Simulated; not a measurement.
# Pt6Au2, PBE: a self-consistent calculation at fixed positions

Program: an electronic-structure code (development build), plane waves with its own PAW datasets. The cell is a known structure type with other elements put in, at an estimated volume. It was generated, and needn't be a real material.

## Input

Lengths are in Å, energies in eV and positions fractional. Keys for the starting density, mixing and convergence are left out.

```yaml
crystal:
  lattice:
    - [5.532761, 0.0, 0.0]
    - [0.0, 4.555686, 0.0]
    - [0.0, 0.0, 4.869389]
  atoms:
    - { symbol: Pt, position: [0.0, 0.5, 0.345] }
    - { symbol: Pt, position: [0.5, 0.0, 0.655] }
    - { symbol: Pt, position: [0.25, 0.0, 0.155] }
    - { symbol: Pt, position: [0.75, 0.0, 0.155] }
    - { symbol: Pt, position: [0.75, 0.5, 0.845] }
    - { symbol: Pt, position: [0.25, 0.5, 0.845] }
    - { symbol: Au, position: [0.0, 0.0, 0.655] }
    - { symbol: Au, position: [0.5, 0.5, 0.345] }
kpoints:
  mp_grid: { grid: [3, 4, 4], shift: [0.5, 0.0, 0.0] }
magnetization:
  spin_polarized: false
scf:
  occupations: { method: cold, width: 0.1331 }
  lower_state_search: "off"
hamiltonian:
  pseudopotentials: { kind: paw }
  xc: pbe
basis:
  ecutwfc: 420
```

## Result

- Free energy: -101435.2484 eV per cell, -12679.4061 eV per atom (its zero depends on the PAW datasets)
- Energy extrapolated to zero smearing: -101435.2490 eV per cell
- Valence electrons: 146
- k-points at the start of the run: 18
- Spin: not polarised

Electrons near each atom are the smooth valence density's integral over a sphere (radii in Å: Pt 1.40, Au 1.40). The spheres may overlap, only waves up to 11 Å⁻¹ are summed, and the values aren't ionic charges.

| Atom | Electrons |
|---|---|
| Pt 1 | 17.06 |
| Pt 2 | 17.06 |
| Pt 3 | 17.05 |
| Pt 4 | 17.05 |
| Pt 5 | 17.05 |
| Pt 6 | 17.05 |
| Au 7 | 18.08 |
| Au 8 | 18.08 |

Long-wave Fourier components of the smooth valence density, as its integral over the cell times exp(-iG·r), in electrons:

| h k l | d, Å | Re | Im |
|---|---|---|---|
| 0 0 1 | 4.869 | -1.06 | 0.00 |
| 1 0 1 | 3.655 | 0.00 | 1.48 |
| 1 0 -1 | 3.655 | 0.00 | -1.48 |
| 1 1 0 | 3.517 | 1.78 | 0.00 |
| 1 -1 0 | 3.517 | 1.78 | 0.00 |
| 0 1 1 | 3.327 | 0.00 | 1.48 |
| 0 1 -1 | 3.327 | 0.00 | -1.48 |
| 1 1 1 | 2.851 | -0.94 | 0.00 |
| 1 1 -1 | 2.851 | -0.94 | 0.00 |
| 1 -1 1 | 2.851 | -0.94 | 0.00 |
| 1 -1 -1 | 2.851 | -0.94 | 0.00 |
| 2 0 0 | 2.766 | 1.69 | 0.00 |
| 0 0 2 | 2.435 | -25.8 | 0.00 |
| 2 0 1 | 2.405 | -38.9 | 0.00 |

This state isn't known to be the ground state.
